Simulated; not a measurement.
# Be4O4, r2SCAN: a self-consistent calculation at fixed positions

Program: an electronic-structure code (development build), plane waves with its own PAW datasets. The cell is a crystal's, with a point defect. It was generated, and needn't be a real material.

## Input

Lengths are in Å, energies in eV and positions fractional. Keys for the starting density, mixing and convergence are left out.

```yaml
crystal:
  lattice:
    - [3.958049, 2.254218, -0.064816]
    - [-1.322563, 2.259783, -0.032751]
    - [1.291729, 2.18062, 4.099804]
  atoms:
    - { symbol: Be, position: [0.178304, 0.489355, 0.001454] }
    - { symbol: Be, position: [0.65217, 0.039558, 0.985732] }
    - { symbol: Be, position: [0.082329, 0.727889, 0.503425] }
    - { symbol: O, position: [0.583592, 0.245842, 0.478193] }
    - { symbol: Be, position: [0.484169, 0.828459, 0.367031] }
    - { symbol: O, position: [0.985576, 0.336762, 0.385401] }
    - { symbol: O, position: [0.402044, 0.073353, 0.886425] }
    - { symbol: O, position: [0.879304, 0.593855, 0.88269] }
kpoints:
  mp_grid: { grid: [5, 7, 4], shift: [0.0, 0.5, 0.0] }
magnetization:
  spin_polarized: false
scf:
  occupations: { method: cold, width: 0.2815 }
  lower_state_search: "off"
hamiltonian:
  pseudopotentials: { kind: paw }
  xc: r2scan
total_charge: 2
basis:
  ecutwfc: 500
```

## Result

- Free energy: -2662.9028 eV per cell, -332.8629 eV per atom (its zero depends on the PAW datasets)
- Energy extrapolated to zero smearing: -2662.9068 eV per cell
- Valence electrons: 30
- k-points at the start of the run: 71
- Spin: not polarised

Electrons near each atom are the smooth valence density's integral over a sphere (radii in Å: Be 1.31, O 0.95). The spheres may overlap, only waves up to 11 Å⁻¹ are summed, and the values aren't ionic charges.

| Atom | Electrons |
|---|---|
| Be 1 | 4.68 |
| Be 2 | 5.12 |
| Be 3 | 4.73 |
| O 4 | 5.61 |
| Be 5 | 3.88 |
| O 6 | 5.73 |
| O 7 | 5.78 |
| O 8 | 5.85 |

Long-wave Fourier components of the smooth valence density, as its integral over the cell times exp(-iG·r), in electrons:

| h k l | d, Å | Re | Im |
|---|---|---|---|
| 0 0 1 | 4.146 | -0.65 | 2.17 |
| 1 0 0 | 4.041 | 0.17 | 2.92 |
| 1 0 1 | 3.943 | -0.29 | -4.15 |
| 0 1 0 | 2.515 | -1.65 | -6.01 |
| 0 1 1 | 2.478 | -1.31 | 7.08 |
| 1 0 -1 | 2.394 | 0.01 | 0.29 |
| 1 0 2 | 2.333 | -3.78 | 3.60 |
| 1 -1 0 | 2.281 | -6.74 | -6.37 |
| 2 0 1 | 2.277 | -8.38 | 5.62 |
| 1 1 1 | 2.257 | -6.73 | -4.91 |
| 0 0 2 | 2.073 | 4.64 | 10.7 |
| 2 0 0 | 2.021 | 6.00 | 3.58 |
| 1 1 0 | 2.014 | -6.15 | -0.92 |
| 1 -1 1 | 2.005 | 6.09 | -3.29 |

This state isn't known to be the ground state.
